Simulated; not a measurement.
# Bi4S4Cl4, PBEsol: a self-consistent calculation at fixed positions

Program: an electronic-structure code (development build), plane waves with its own PAW datasets. The cell is a known structure type with other elements put in, at an estimated volume, with no exact symmetry. It was generated, and needn't be a real material.

## Input

Lengths are in Å, energies in eV and positions fractional. Keys for the starting density, mixing and convergence are left out.

```yaml
crystal:
  lattice:
    - [7.93069739, 0.00207752, -0.06329196]
    - [0.00251263, 9.55776158, -0.04985757]
    - [-0.03164598, -0.0206112, 3.91309452]
  atoms:
    - { symbol: Bi, position: [0.18087, 0.128271, 0.255377] }
    - { symbol: Bi, position: [0.869738, 0.83518, 0.847339] }
    - { symbol: Bi, position: [0.656531, 0.372461, 0.261393] }
    - { symbol: Bi, position: [0.342013, 0.643131, 0.847039] }
    - { symbol: S, position: [0.817632, 0.015403, 0.328137] }
    - { symbol: S, position: [0.206727, 0.962388, 0.710062] }
    - { symbol: S, position: [0.338138, 0.480538, 0.251224] }
    - { symbol: S, position: [0.76013, 0.521804, 0.728407] }
    - { symbol: Cl, position: [0.462814, 0.803445, 0.30279] }
    - { symbol: Cl, position: [0.53524, 0.157608, 0.675115] }
    - { symbol: Cl, position: [0.992453, 0.684178, 0.275394] }
    - { symbol: Cl, position: [0.01681, 0.338716, 0.769805] }
kpoints:
  mp_grid: { grid: [3, 2, 5], shift: [0.5, 0.0, 0.0] }
magnetization:
  spin_polarized: false
scf:
  occupations: { method: fermi_dirac }
  lower_state_search: "off"
hamiltonian:
  pseudopotentials: { kind: paw }
  xc: pbesol
basis:
  ecutwfc: 420
```

## Result

- Free energy: -56754.0689 eV per cell, -4729.5057 eV per atom (its zero depends on the PAW datasets)
- Energy extrapolated to zero smearing: -56754.0643 eV per cell
- Valence electrons: 112
- k-points at the start of the run: 16
- Spin: not polarised

Electrons near each atom are the smooth valence density's integral over a sphere (radii in Å: Bi 1.40, S 1.32, Cl 1.28). The spheres may overlap, only waves up to 11 Å⁻¹ are summed, and the values aren't ionic charges.

| Atom | Electrons |
|---|---|
| Bi 1 | 12.67 |
| Bi 2 | 12.76 |
| Bi 3 | 12.71 |
| Bi 4 | 12.89 |
| S 5 | 5.22 |
| S 6 | 5.35 |
| S 7 | 5.50 |
| S 8 | 5.31 |
| Cl 9 | 6.23 |
| Cl 10 | 6.14 |
| Cl 11 | 6.28 |
| Cl 12 | 6.13 |

Long-wave Fourier components of the smooth valence density, as its integral over the cell times exp(-iG·r), in electrons:

| h k l | d, Å | Re | Im |
|---|---|---|---|
| 0 1 0 | 9.557 | -1.98 | 4.72 |
| 1 0 0 | 7.930 | 1.52 | -2.30 |
| 1 1 0 | 6.104 | 13.5 | -0.82 |
| 1 -1 0 | 6.102 | 10.3 | -7.58 |
| 0 2 0 | 4.779 | -4.36 | -0.75 |
| 1 2 0 | 4.094 | -26.9 | 3.26 |
| 1 -2 0 | 4.092 | 24.7 | -3.81 |
| 2 0 0 | 3.965 | -8.09 | 6.53 |
| 0 0 1 | 3.913 | 3.24 | -3.38 |
| 2 1 0 | 3.663 | -30.3 | 1.24 |
| 2 -1 0 | 3.662 | 29.5 | -5.52 |
| 0 1 -1 | 3.634 | 9.10 | 8.84 |
| 0 1 1 | 3.608 | -16.7 | 8.06 |
| 1 0 -1 | 3.531 | 4.45 | -6.14 |

This state isn't known to be the ground state.
